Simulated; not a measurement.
# O6Sb, a composed functional: a self-consistent calculation at fixed positions

Program: an electronic-structure code (development build), plane waves with its own PAW datasets. The system is an isolated atom, molecule or cluster in a periodic box.

## Input

Lengths are in Å, energies in eV and positions fractional. Keys for the starting density, mixing and convergence are left out.

```yaml
crystal:
  lattice:
    - [11.128683, 0.0, 0.0]
    - [0.0, 11.266342, 0.0]
    - [0.0, 0.0, 11.623115]
  atoms:
    - { symbol: O, position: [0.402239781, 0.364497207, 0.514498115], spin: 0.143 }
    - { symbol: O, position: [0.632542369, 0.403532756, 0.466843724], spin: 0.143 }
    - { symbol: O, position: [0.530099475, 0.486139022, 0.656722731], spin: 0.143 }
    - { symbol: O, position: [0.463165735, 0.519086406, 0.343277269], spin: 0.143 }
    - { symbol: Sb, position: [0.500042684, 0.503010907, 0.506365964], spin: 0.143 }
    - { symbol: O, position: [0.367457631, 0.594301395, 0.538773318], spin: 0.143 }
    - { symbol: O, position: [0.603838121, 0.635502793, 0.494125248], spin: 0.143 }
kpoints:
  mp_grid: { grid: [1, 1, 1], shift: [0.0, 0.0, 0.0] }
magnetization:
  spin_polarized: true
scf:
  occupations: { method: gaussian, width: 0.0332 }
hamiltonian:
  pseudopotentials: { kind: paw }
  xc: { exchange: r2scan, correlation: pbe }
basis:
  ecutwfc: 500
```

## Result

- Free energy: -9887.4287 eV per cell, -1412.4898 eV per atom (its zero depends on the PAW datasets)
- Energy extrapolated to zero smearing: -9887.4287 eV per cell
- Valence electrons: 51
- k-points at the start of the run: 1
- Spin: collinear
- Total spin moment of the cell: about 7.0 μB

Electrons near each atom are the smooth valence density's integral over a sphere (radii in Å: O 0.95, Sb 1.40). The spheres may overlap, only waves up to 11 Å⁻¹ are summed, and the values aren't ionic charges. The spin moments are the program's own, from other spheres that don't overlap.

| Atom | Electrons | Spin moment, μB |
|---|---|---|
| O 1 | 5.43 | 0.98 |
| O 2 | 5.38 | 1.08 |
| O 3 | 5.53 | 0.85 |
| O 4 | 5.36 | 1.09 |
| Sb 5 | 15.04 | -0.02 |
| O 6 | 5.46 | 0.97 |
| O 7 | 5.45 | 0.93 |

Long-wave Fourier components of the smooth valence density, as its integral over the cell times exp(-iG·r), in electrons:

| h k l | d, Å | Re | Im |
|---|---|---|---|
| 0 0 1 | 11.623 | -43.8 | 1.14 |
| 0 1 0 | 11.266 | -43.2 | 0.40 |
| 1 0 0 | 11.129 | -42.9 | -0.06 |
| 0 1 1 | 8.090 | 36.5 | -1.29 |
| 0 1 -1 | 8.090 | 36.3 | 0.69 |
| 1 0 1 | 8.038 | 36.6 | -1.10 |
| 1 0 -1 | 8.038 | 36.0 | 0.93 |
| 1 1 0 | 7.917 | 36.9 | -0.14 |
| 1 -1 0 | 7.917 | 37.1 | 0.44 |
| 1 1 1 | 6.543 | -30.7 | 0.98 |
| 1 1 -1 | 6.543 | -30.1 | -0.59 |
| 1 -1 1 | 6.543 | -30.5 | 0.78 |
| 1 -1 -1 | 6.543 | -31.7 | -1.22 |
| 0 0 2 | 5.812 | 28.7 | -2.00 |

This state isn't known to be the ground state.
